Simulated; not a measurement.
# ThGa, r2SCAN: a self-consistent calculation at fixed positions

Program: an electronic-structure code (development build), plane waves with its own PAW datasets. The cell is a known structure type with other elements put in, then strained and with its atoms displaced. It was generated, and needn't be a real material.

## Input

Lengths are in Å, energies in eV and positions fractional. Keys for the starting density, mixing and convergence are left out.

```yaml
crystal:
  lattice:
    - [0.015146, 2.950044, 2.951275]
    - [2.905999, 0.05196, 2.914461]
    - [2.991787, 2.999017, -0.033828]
  atoms:
    - { symbol: Th, position: [0.556794, 0.43556, 0.520932] }
    - { symbol: Ga, position: [0.022824, 0.062863, 0.963091] }
kpoints:
  mp_grid: { grid: [5, 5, 5], shift: [0.5, 0.0, 0.0] }
magnetization:
  spin_polarized: false
scf:
  occupations: { method: fermi_dirac }
  lower_state_search: "off"
hamiltonian:
  pseudopotentials: { kind: paw }
  xc: r2scan
basis:
  ecutwfc: 500
```

## Result

- Free energy: -17034.7880 eV per cell, -8517.3940 eV per atom (its zero depends on the PAW datasets)
- Energy extrapolated to zero smearing: -17034.7522 eV per cell
- Valence electrons: 25
- k-points at the start of the run: 63
- Spin: not polarised

Electrons near each atom are the smooth valence density's integral over a sphere (radii in Å: Th 1.40, Ga 1.40). The spheres may overlap, only waves up to 11 Å⁻¹ are summed, and the values aren't ionic charges.

| Atom | Electrons |
|---|---|
| Th 1 | 8.59 |
| Ga 2 | 12.49 |

Long-wave Fourier components of the smooth valence density, as its integral over the cell times exp(-iG·r), in electrons:

| h k l | d, Å | Re | Im |
|---|---|---|---|
| 0 0 1 | 3.467 | 4.73 | 2.94 |
| 1 1 1 | 3.414 | 4.56 | -2.57 |
| 1 0 0 | 3.391 | 5.24 | 0.27 |
| 0 1 0 | 3.335 | 4.72 | -5.60 |
| 1 1 0 | 2.949 | 11.3 | -4.53 |
| 1 0 1 | 2.947 | 12.2 | -0.81 |
| 0 1 1 | 2.939 | 12.3 | -0.55 |
| 1 1 2 | 2.118 | 8.48 | -0.83 |
| 1 0 -1 | 2.107 | 7.95 | -2.91 |
| 2 1 1 | 2.086 | 7.54 | -3.63 |
| 0 1 -1 | 2.083 | 6.81 | -3.49 |
| 1 2 1 | 2.057 | 6.50 | -4.14 |
| 1 -1 0 | 2.046 | 7.60 | 0.91 |
| 0 1 2 | 1.802 | 5.75 | 0.37 |

This state isn't known to be the ground state.
